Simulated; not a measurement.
# La4V2O6, r2SCAN +U: a self-consistent calculation at fixed positions

Program: an electronic-structure code (development build), plane waves with its own PAW datasets. The cell is a known structure type with other elements put in, at an estimated volume. It was generated, and needn't be a real material.

## Input

Lengths are in Å, energies in eV and positions fractional. Keys for the starting density, mixing and convergence are left out.

```yaml
crystal:
  lattice:
    - [0.0, 0.0, 3.47070544]
    - [0.0, -7.79190815, 0.0]
    - [6.31797887, 1.94797704, -1.73535272]
  atoms:
    - { symbol: La, position: [0.3524, 0.4262, 0.7048] }
    - { symbol: La, position: [0.3524, 0.9262, 0.7048] }
    - { symbol: La, position: [0.6476, 0.0738, 0.2952] }
    - { symbol: La, position: [0.6476, 0.5738, 0.2952] }
    - { symbol: V, position: [0.0, 0.25, 0.0], spin: 2.0 }
    - { symbol: V, position: [0.0, 0.75, 0.0], spin: -2.0 }
    - { symbol: O, position: [0.154, 0.327, 0.308] }
    - { symbol: O, position: [0.154, 0.827, 0.308] }
    - { symbol: O, position: [0.846, 0.173, 0.692] }
    - { symbol: O, position: [0.846, 0.673, 0.692] }
    - { symbol: O, position: [0.0, 0.0, 0.0] }
    - { symbol: O, position: [0.0, 0.5, 0.0] }
kpoints:
  mp_grid: { grid: [5, 3, 3], shift: [0.0, 0.5, 0.5] }
magnetization:
  spin_polarized: true
scf:
  occupations: { method: fermi_dirac }
hamiltonian:
  pseudopotentials: { kind: paw }
  xc: r2scan
  hubbard:
    projectors: all-electron-ortho-atomic
    sites:
      - { species: V, l: d, u_eff: 4.48 }
      - { species: O, l: p, u_eff: 1.62 }
basis:
  ecutwfc: 500
```

## Result

- Free energy: -34313.1484 eV per cell, -2859.4290 eV per atom (its zero depends on the PAW datasets)
- Energy extrapolated to zero smearing: -34313.1095 eV per cell
- Valence electrons: 106
- k-points at the start of the run: 23
- Spin: collinear
- Total spin moment of the cell: about 0.0 μB

Electrons near each atom are the smooth valence density's integral over a sphere (radii in Å: La 1.40, V 1.40, O 0.95). The spheres may overlap, only waves up to 11 Å⁻¹ are summed, and the values aren't ionic charges. The spin moments are the program's own, from other spheres that don't overlap.

| Atom | Electrons | Spin moment, μB |
|---|---|---|
| La 1 | 8.30 | 0.01 |
| La 2 | 8.30 | -0.01 |
| La 3 | 8.30 | 0.01 |
| La 4 | 8.30 | -0.01 |
| V 5 | 13.06 | 1.95 |
| V 6 | 13.06 | -1.95 |
| O 7 | 5.79 | -0.01 |
| O 8 | 5.79 | 0.01 |
| O 9 | 5.79 | -0.01 |
| O 10 | 5.79 | 0.01 |
| O 11 | 5.88 | 0.00 |
| O 12 | 5.88 | 0.00 |

Long-wave Fourier components of the smooth valence density, as its integral over the cell times exp(-iG·r), in electrons:

| h k l | d, Å | Re | Im |
|---|---|---|---|
| 0 0 1 | 6.318 | 17.1 | 0.00 |
| 0 2 -1 | 3.723 | -7.50 | 0.00 |
| 0 2 0 | 3.723 | -7.49 | 0.00 |
| 1 0 0 | 3.347 | 27.0 | 0.00 |
| 1 0 -1 | 3.347 | 27.0 | 0.00 |
| 0 0 2 | 3.159 | -1.92 | 0.00 |
| 0 2 -2 | 2.860 | -4.14 | 0.00 |
| 0 2 1 | 2.860 | -4.14 | 0.00 |
| 1 0 1 | 2.679 | 19.6 | 0.00 |
| 1 0 -2 | 2.679 | 19.6 | 0.00 |
| 1 2 -1 | 2.591 | -35.3 | 0.00 |
| 1 -2 0 | 2.591 | -35.3 | 0.00 |
| 1 -2 1 | 2.398 | 2.11 | 0.00 |
| 1 2 -2 | 2.398 | 2.11 | 0.00 |

This state isn't known to be the ground state.
